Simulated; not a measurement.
# H2O2FeC2, r2SCAN +U: a self-consistent calculation at fixed positions

Program: an electronic-structure code (development build), plane waves with its own PAW datasets. The cell is a known structure type with other elements put in, at an estimated volume. It was generated, and needn't be a real material.

## Input

Lengths are in Å, energies in eV and positions fractional. Keys for the starting density, mixing and convergence are left out.

```yaml
crystal:
  lattice:
    - [2.67335501, 0.0, 0.0]
    - [-1.33667295, 2.31519304, 0.0]
    - [0.0, 0.0, 28.1118709]
  atoms:
    - { symbol: H, position: [0.66667, 0.33333, 0.38552] }
    - { symbol: O, position: [0.66667, 0.33333, 0.41882] }
    - { symbol: Fe, position: [0.0, 0.0, 0.45953], spin: 4.0 }
    - { symbol: O, position: [0.33333, 0.66667, 0.49966] }
    - { symbol: H, position: [0.33333, 0.66667, 0.53303] }
    - { symbol: C, position: [0.0, 0.0, 0.61502] }
    - { symbol: C, position: [0.66667, 0.33333, 0.61502] }
kpoints:
  mp_grid: { grid: [8, 8, 1], shift: [0.0, 0.0, 0.0] }
magnetization:
  spin_polarized: true
scf:
  occupations: { method: fermi_dirac }
hamiltonian:
  pseudopotentials: { kind: paw }
  xc: r2scan
  hubbard:
    projectors: all-electron-ortho-atomic
    sites: [{ species: Fe, l: d, u: 4.55, j: 0.93 }]
basis:
  ecutwfc: 500
```

## Result

- Free energy: -6155.3461 eV per cell, -879.3352 eV per atom (its zero depends on the PAW datasets)
- Energy extrapolated to zero smearing: -6155.3288 eV per cell
- Valence electrons: 38
- k-points at the start of the run: 34 (the crystal's symmetry wasn't imposed)
- Spin: collinear
- Total spin moment of the cell: about 0.0 μB

Electrons near each atom are the smooth valence density's integral over a sphere (radii in Å: H 0.66, O 0.95, Fe 1.40, C 1.06). The spheres may overlap, only waves up to 11 Å⁻¹ are summed, and the values aren't ionic charges. The spin moments are the program's own, from other spheres that don't overlap.

| Atom | Electrons | Spin moment, μB |
|---|---|---|
| H 1 | 1.14 | 0.00 |
| O 2 | 6.07 | 0.00 |
| Fe 3 | 17.11 | -0.02 |
| O 4 | 6.08 | 0.00 |
| H 5 | 1.13 | 0.00 |
| C 6 | 4.21 | 0.00 |
| C 7 | 4.21 | 0.00 |

Eigenvalues of the Hubbard occupation matrices (spin up; spin down):

- Fe 3 3d: 0.14 0.14 0.96 0.99 0.99; 0.14 0.14 0.97 0.99 0.99

Long-wave Fourier components of the smooth valence density, as its integral over the cell times exp(-iG·r), in electrons:

| h k l | d, Å | Re | Im |
|---|---|---|---|
| 0 0 1 | 28.112 | -34.3 | -2.12 |
| 0 0 2 | 14.056 | 24.8 | 5.58 |
| 0 0 3 | 9.371 | -13.2 | -10.6 |
| 0 0 4 | 7.028 | 3.79 | 15.7 |
| 0 0 5 | 5.622 | 1.16 | -18.9 |
| 0 0 6 | 4.685 | -1.74 | 18.5 |
| 0 0 7 | 4.016 | 0.00 | -14.6 |
| 0 0 8 | 3.514 | 1.61 | 8.56 |
| 0 0 9 | 3.123 | -1.51 | -2.68 |
| 0 0 10 | 2.811 | -0.37 | -1.21 |
| 0 0 11 | 2.556 | 3.01 | 2.48 |
| 0 0 12 | 2.343 | -5.10 | -1.76 |
| 1 0 0 | 2.315 | 6.41 | 1.40 |
| 0 1 0 | 2.315 | 6.41 | -1.40 |

This state isn't known to be the ground state.
